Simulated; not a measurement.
# Pd3Pu, PBE: a self-consistent calculation at fixed positions

Program: an electronic-structure code (development build), plane waves with its own PAW datasets. The cell matches entry 1523567 of the Crystallography Open Database, at 1.045 times its volume per atom.

## Input

Lengths are in Å, energies in eV and positions fractional. Keys for the starting density, mixing and convergence are left out.

```yaml
crystal:
  lattice:
    - [4.15493, 0.0, 0.0]
    - [0.0, 4.15493, 0.0]
    - [0.0, 0.0, 4.15493]
  atoms:
    - { symbol: Pd, position: [0.0, 0.5, 0.5] }
    - { symbol: Pd, position: [0.5, 0.0, 0.5] }
    - { symbol: Pd, position: [0.5, 0.5, 0.0] }
    - { symbol: Pu, position: [0.0, 0.0, 0.0] }
kpoints:
  mp_grid: { grid: [4, 4, 4], shift: [0.0, 0.0, 0.0] }
magnetization:
  spin_polarized: false
scf:
  occupations: { method: fermi_dirac }
  lower_state_search: "off"
hamiltonian:
  pseudopotentials: { kind: paw }
  xc: pbe
basis:
  ecutwfc: 420
```

## Result

- Free energy: -35990.7373 eV per cell, -8997.6843 eV per atom (its zero depends on the PAW datasets)
- Energy extrapolated to zero smearing: -35990.4069 eV per cell
- Valence electrons: 70
- k-points at the start of the run: 10
- Spin: not polarised

Electrons near each atom are the smooth valence density's integral over a sphere (radii in Å: Pd 1.40, Pu 1.40). The spheres may overlap, only waves up to 11 Å⁻¹ are summed, and the values aren't ionic charges.

| Atom | Electrons |
|---|---|
| Pd 1 | 17.30 |
| Pd 2 | 17.30 |
| Pd 3 | 17.30 |
| Pu 4 | 13.30 |

Long-wave Fourier components of the smooth valence density, as the integral over the cell of the density times exp(-iG·r), in electrons:

| h k l | d, Å | Re | Im |
|---|---|---|---|
| 0 0 1 | 4.155 | -3.87 | 0.00 |
| 0 1 0 | 4.155 | -3.87 | 0.00 |
| 1 0 0 | 4.155 | -3.87 | 0.00 |
| 0 1 1 | 2.938 | -4.27 | 0.00 |
| 0 1 -1 | 2.938 | -4.27 | 0.00 |
| 1 0 1 | 2.938 | -4.27 | 0.00 |
| 1 0 -1 | 2.938 | -4.27 | 0.00 |
| 1 1 0 | 2.938 | -4.27 | 0.00 |
| 1 -1 0 | 2.938 | -4.27 | 0.00 |
| 1 1 1 | 2.399 | 33.3 | 0.00 |
| 1 1 -1 | 2.399 | 33.3 | 0.00 |
| 1 -1 1 | 2.399 | 33.3 | 0.00 |
| 1 -1 -1 | 2.399 | 33.3 | 0.00 |
| 0 0 2 | 2.078 | 27.2 | 0.00 |

This state isn't known to be the ground state.
